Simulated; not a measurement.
# Mg2Ti2O6, PBEsol: a self-consistent calculation at fixed positions

Program: an electronic-structure code (development build), plane waves with its own PAW datasets. The cell is strained, with displaced atoms. It was generated, and needn't be a real material.

## Input

Lengths are in Å, energies in eV and positions fractional. Keys for the starting density, mixing and convergence are left out.

```yaml
crystal:
  lattice:
    - [2.797325, 4.56726, -0.096097]
    - [-2.396084, 4.335603, -0.112671]
    - [-2.514639, 1.257495, 4.618012]
  atoms:
    - { symbol: Mg, position: [0.350298, 0.289729, 0.073693] }
    - { symbol: Mg, position: [0.637615, 0.708472, 0.92808] }
    - { symbol: Ti, position: [0.151764, 0.709978, 0.422579] }
    - { symbol: Ti, position: [0.857322, 0.269762, 0.570694] }
    - { symbol: O, position: [0.561886, 0.2056, 0.746067] }
    - { symbol: O, position: [0.232332, 0.807673, 0.742167] }
    - { symbol: O, position: [0.950271, 0.499966, 0.730911] }
    - { symbol: O, position: [0.437598, 0.796451, 0.258177] }
    - { symbol: O, position: [0.766234, 0.174558, 0.263613] }
    - { symbol: O, position: [0.051014, 0.512184, 0.274027] }
kpoints:
  mp_grid: { grid: [4, 5, 4], shift: [0.0, 0.0, 0.0] }
magnetization:
  spin_polarized: false
scf:
  occupations: { method: fermi_dirac }
  lower_state_search: "off"
hamiltonian:
  pseudopotentials: { kind: paw }
  xc: pbesol
basis:
  ecutwfc: 420
```

## Result

- Free energy: -12151.1590 eV per cell, -1215.1159 eV per atom (its zero depends on the PAW datasets)
- Energy extrapolated to zero smearing: -12151.1590 eV per cell
- Valence electrons: 80
- k-points at the start of the run: 42
- Spin: not polarised

Electrons near each atom are the smooth valence density's integral over a sphere (radii in Å: Mg 1.40, Ti 1.40, O 0.95). The spheres may overlap, only waves up to 11 Å⁻¹ are summed, and the values aren't ionic charges.

| Atom | Electrons |
|---|---|
| Mg 1 | 9.51 |
| Mg 2 | 9.43 |
| Ti 3 | 12.08 |
| Ti 4 | 11.70 |
| O 5 | 5.68 |
| O 6 | 5.74 |
| O 7 | 5.70 |
| O 8 | 5.70 |
| O 9 | 5.73 |
| O 10 | 5.77 |

Long-wave Fourier components of the smooth valence density, as the integral over the cell of the density times exp(-iG·r), in electrons:

| h k l | d, Å | Re | Im |
|---|---|---|---|
| 0 0 1 | 4.657 | -4.29 | -0.35 |
| 1 0 0 | 4.396 | 2.14 | -0.74 |
| 1 1 0 | 4.286 | 3.47 | 1.01 |
| 0 1 1 | 4.080 | 2.05 | 0.17 |
| 1 0 -1 | 3.904 | -10.5 | -0.17 |
| 0 1 0 | 3.718 | -10.1 | 0.40 |
| 1 1 1 | 3.666 | -10.2 | -0.39 |
| 1 1 -1 | 2.810 | -21.5 | -0.91 |
| 1 0 1 | 2.773 | -22.7 | -0.30 |
| 2 1 0 | 2.673 | 14.2 | 1.40 |
| 0 1 2 | 2.672 | -21.4 | -1.68 |
| 1 -1 -1 | 2.589 | 14.9 | -1.01 |
| 1 2 1 | 2.473 | 13.2 | 1.84 |
| 1 0 -2 | 2.413 | -0.82 | 0.36 |

This state isn't known to be the ground state.
